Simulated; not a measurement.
# Cd2Pd6Cl8, a composed functional: a self-consistent calculation at fixed positions

Program: an electronic-structure code (development build), plane waves with its own PAW datasets. The cell is a crystal's, with a point defect. It was generated, and needn't be a real material.

## Input

Lengths are in Å, energies in eV and positions fractional. Keys for the starting density, mixing and convergence are left out.

```yaml
crystal:
  lattice:
    - [6.947277, 0.031513, 0.143217]
    - [0.031513, 6.91048, 0.077398]
    - [0.143217, 0.077398, 7.201995]
  atoms:
    - { symbol: Cd, position: [0.026025, 0.998923, 0.984707] }
    - { symbol: Cd, position: [0.499204, 0.474399, 0.510926] }
    - { symbol: Pd, position: [0.256212, 0.00509, 0.489971] }
    - { symbol: Pd, position: [0.517815, 0.733602, 0.008914] }
    - { symbol: Pd, position: [0.766439, 0.999387, 0.507287] }
    - { symbol: Cl, position: [0.507134, 0.246154, 0.030906] }
    - { symbol: Pd, position: [0.99843, 0.475242, 0.756913] }
    - { symbol: Pd, position: [0.985438, 0.491495, 0.249996] }
    - { symbol: Cl, position: [0.264684, 0.277189, 0.229508] }
    - { symbol: Cl, position: [0.265419, 0.746939, 0.763536] }
    - { symbol: Cl, position: [0.736455, 0.749932, 0.25429] }
    - { symbol: Cl, position: [0.739994, 0.259471, 0.758285] }
    - { symbol: Cl, position: [0.752839, 0.732073, 0.7577] }
    - { symbol: Cl, position: [0.751165, 0.273811, 0.240294] }
    - { symbol: Pd, position: [0.252857, 0.238248, 0.752567] }
    - { symbol: Cl, position: [0.256793, 0.748165, 0.253097] }
kpoints:
  mp_grid: { grid: [3, 3, 3], shift: [0.0, 0.5, 0.5] }
magnetization:
  spin_polarized: false
scf:
  occupations: { method: fermi_dirac }
  lower_state_search: "off"
hamiltonian:
  pseudopotentials: { kind: paw }
  xc:
    exchange: { pbe: { weight: 1.0, kappa: 0.855, mu: 0.2561 } }
    correlation: lyp
basis:
  ecutwfc: 420
```

## Result

- Free energy: -67264.0903 eV per cell, -4204.0056 eV per atom (its zero depends on the PAW datasets)
- Energy extrapolated to zero smearing: -67263.9150 eV per cell
- Valence electrons: 204
- k-points at the start of the run: 14
- Spin: not polarised

Electrons near each atom are the smooth valence density's integral over a sphere (radii in Å: Cd 1.40, Pd 1.40, Cl 1.28). The spheres may overlap, only waves up to 11 Å⁻¹ are summed, and the values aren't ionic charges.

| Atom | Electrons |
|---|---|
| Cd 1 | 18.56 |
| Cd 2 | 18.53 |
| Pd 3 | 17.10 |
| Pd 4 | 17.19 |
| Pd 5 | 17.02 |
| Cl 6 | 6.31 |
| Pd 7 | 17.25 |
| Pd 8 | 17.26 |
| Cl 9 | 6.28 |
| Cl 10 | 6.20 |
| Cl 11 | 6.27 |
| Cl 12 | 6.26 |
| Cl 13 | 6.28 |
| Cl 14 | 6.35 |
| Pd 15 | 17.26 |
| Cl 16 | 6.25 |

Long-wave Fourier components of the smooth valence density, as its integral over the cell times exp(-iG·r), in electrons:

| h k l | d, Å | Re | Im |
|---|---|---|---|
| 0 0 1 | 7.196 | -7.53 | 11.1 |
| 1 0 0 | 6.943 | 8.75 | -9.70 |
| 0 1 0 | 6.909 | -3.01 | -6.65 |
| 1 0 1 | 5.100 | 22.7 | 1.42 |
| 0 1 1 | 5.039 | 12.5 | 14.2 |
| 0 1 -1 | 4.931 | -10.6 | 9.54 |
| 1 1 0 | 4.918 | -5.72 | -16.2 |
| 1 0 -1 | 4.899 | 2.89 | -3.77 |
| 1 -1 0 | 4.877 | 17.3 | 3.83 |
| 1 1 1 | 4.146 | -0.62 | -21.3 |
| 1 -1 1 | 4.062 | -0.84 | 21.0 |
| 1 -1 -1 | 4.013 | 2.17 | -3.17 |
| 1 1 -1 | 3.980 | -1.52 | -7.71 |
| 0 0 2 | 3.598 | 3.66 | 0.09 |

This state isn't known to be the ground state.
